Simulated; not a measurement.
# Ba2Ti2O6, r2SCAN: a self-consistent calculation at fixed positions

Program: an electronic-structure code (development build), plane waves with its own PAW datasets. The cell matches entry 9015616 of the Crystallography Open Database, at 1.031 times its volume per atom.

## Input

Lengths are in Å, energies in eV and positions fractional. Keys for the starting density, mixing and convergence are left out.

```yaml
crystal:
  lattice:
    - [8.08865515, 0.0, 0.0]
    - [0.01108187, 4.04430737, 0.0]
    - [0.01108187, 0.01105157, 4.04429727]
  atoms:
    - { symbol: Ba, position: [0.0, 0.0, 0.0] }
    - { symbol: Ba, position: [0.5, 0.0, 0.0] }
    - { symbol: Ti, position: [0.24235, 0.4847, 0.4847] }
    - { symbol: Ti, position: [0.74235, 0.4847, 0.4847] }
    - { symbol: O, position: [0.2544, 0.5088, 0.0183] }
    - { symbol: O, position: [0.7544, 0.5088, 0.0183] }
    - { symbol: O, position: [0.00915, 0.5088, 0.5088] }
    - { symbol: O, position: [0.50915, 0.5088, 0.5088] }
    - { symbol: O, position: [0.2544, 0.0183, 0.5088] }
    - { symbol: O, position: [0.7544, 0.0183, 0.5088] }
kpoints:
  mp_grid: { grid: [3, 5, 5], shift: [0.5, 0.0, 0.0] }
magnetization:
  spin_polarized: true
scf:
  occupations: { method: fermi_dirac }
hamiltonian:
  pseudopotentials: { kind: paw }
  xc: r2scan
basis:
  ecutwfc: 500
```

## Result

- Free energy: -20367.6469 eV per cell, -2036.7647 eV per atom (its zero depends on the PAW datasets)
- Energy extrapolated to zero smearing: -20367.6469 eV per cell
- Valence electrons: 80
- k-points at the start of the run: 24
- Spin: collinear, with every site's spin moment under 0.01 μB

Electrons near each atom are the smooth valence density's integral over a sphere (radii in Å: Ba 1.40, Ti 1.40, O 0.95). The spheres may overlap, only waves up to 11 Å⁻¹ are summed, and the values aren't ionic charges.

| Atom | Electrons |
|---|---|
| Ba 1 | 7.41 |
| Ba 2 | 7.41 |
| Ti 3 | 11.73 |
| Ti 4 | 11.73 |
| O 5 | 5.73 |
| O 6 | 5.73 |
| O 7 | 5.73 |
| O 8 | 5.73 |
| O 9 | 5.73 |
| O 10 | 5.73 |

Long-wave Fourier components of the smooth valence density, as its integral over the cell times exp(-iG·r), in electrons:

| h k l | d, Å | Re | Im |
|---|---|---|---|
| 2 0 0 | 4.044 | -17.0 | -1.75 |
| 0 1 0 | 4.044 | -17.0 | -1.75 |
| 0 0 1 | 4.044 | -17.0 | -1.75 |
| 2 0 1 | 2.864 | 11.1 | 4.75 |
| 2 1 0 | 2.864 | 11.1 | 4.75 |
| 0 1 1 | 2.864 | 11.1 | 4.75 |
| 2 0 -1 | 2.856 | 11.1 | 0.00 |
| 2 -1 0 | 2.856 | 11.1 | 0.00 |
| 0 1 -1 | 2.856 | 11.1 | 0.00 |
| 2 1 1 | 2.341 | 14.4 | -8.37 |
| 2 -1 -1 | 2.333 | 14.4 | 2.80 |
| 2 1 -1 | 2.333 | 14.4 | -2.80 |
| 2 -1 1 | 2.333 | 14.4 | -2.80 |
| 4 0 0 | 2.022 | 29.8 | -0.99 |

This state isn't known to be the ground state.
